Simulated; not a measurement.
# Zn13Co, PBE: a self-consistent calculation at fixed positions

Program: an electronic-structure code (development build), plane waves with its own PAW datasets. The cell is strained, with displaced atoms. It was generated, and needn't be a real material.

## Input

Lengths are in Å, energies in eV and positions fractional. Keys for the starting density, mixing and convergence are left out.

```yaml
crystal:
  lattice:
    - [3.63088, 3.715997, 4.00125]
    - [3.646673, -3.789956, 4.056468]
    - [2.941126, 0.023035, -4.00396]
  atoms:
    - { symbol: Zn, position: [0.372695, 0.782862, 0.301806] }
    - { symbol: Zn, position: [0.234681, 0.618636, 0.685305] }
    - { symbol: Zn, position: [0.63143, 0.230655, 0.669258] }
    - { symbol: Zn, position: [0.798692, 0.360312, 0.337633] }
    - { symbol: Co, position: [0.997122, 0.994826, 0.494058] }
    - { symbol: Zn, position: [0.350627, 0.01164, 0.772845] }
    - { symbol: Zn, position: [0.997569, 0.653544, 0.197601] }
    - { symbol: Zn, position: [0.644867, 0.010112, 0.206458] }
    - { symbol: Zn, position: [0.999772, 0.359309, 0.787622] }
    - { symbol: Zn, position: [0.209275, 0.201357, 0.340592] }
    - { symbol: Zn, position: [0.782646, 0.771523, 0.628618] }
    - { symbol: Zn, position: [0.620934, 0.613787, 0.93702] }
    - { symbol: Zn, position: [0.374635, 0.403649, 0.077326] }
    - { symbol: Zn, position: [0.009784, 0.997886, 0.010197] }
kpoints:
  mp_grid: { grid: [3, 3, 4], shift: [0.0, 0.0, 0.0] }
magnetization:
  spin_polarized: false
scf:
  occupations: { method: gaussian, width: 0.0191 }
  lower_state_search: "off"
hamiltonian:
  pseudopotentials: { kind: paw }
  xc: pbe
basis:
  ecutwfc: 420
```

## Result

- Free energy: -48273.8178 eV per cell, -3448.1298 eV per atom (its zero depends on the PAW datasets)
- Energy extrapolated to zero smearing: -48273.8175 eV per cell
- Valence electrons: 173
- k-points at the start of the run: 19
- Spin: not polarised

Electrons near each atom are the smooth valence density's integral over a sphere (radii in Å: Zn 1.40, Co 1.39). The spheres may overlap, only waves up to 11 Å⁻¹ are summed, and the values aren't ionic charges.

| Atom | Electrons |
|---|---|
| Zn 1 | 11.43 |
| Zn 2 | 11.29 |
| Zn 3 | 11.35 |
| Zn 4 | 11.45 |
| Co 5 | 17.02 |
| Zn 6 | 11.41 |
| Zn 7 | 11.52 |
| Zn 8 | 11.44 |
| Zn 9 | 11.51 |
| Zn 10 | 11.53 |
| Zn 11 | 11.33 |
| Zn 12 | 11.48 |
| Zn 13 | 11.46 |
| Zn 14 | 11.55 |

Long-wave Fourier components of the smooth valence density, as its integral over the cell times exp(-iG·r), in electrons:

| h k l | d, Å | Re | Im |
|---|---|---|---|
| 0 1 0 | 6.167 | 11.4 | -0.09 |
| 1 0 0 | 6.098 | 14.0 | -0.73 |
| 1 1 0 | 5.317 | 9.14 | -2.01 |
| 0 0 1 | 4.866 | -6.63 | -2.81 |
| 0 1 -1 | 4.070 | -15.6 | 6.90 |
| 1 0 -1 | 4.025 | -12.0 | -1.56 |
| 1 1 -1 | 4.015 | -10.2 | 2.60 |
| 1 -1 0 | 3.753 | 7.08 | 0.04 |
| 1 0 1 | 3.615 | -14.3 | -5.29 |
| 0 1 1 | 3.612 | -14.5 | -1.82 |
| 1 1 1 | 3.276 | -3.68 | -0.61 |
| 1 2 0 | 3.220 | 2.71 | -2.52 |
| 2 1 0 | 3.191 | 4.35 | -2.49 |
| 0 2 0 | 3.084 | 5.62 | -2.74 |

This state isn't known to be the ground state.
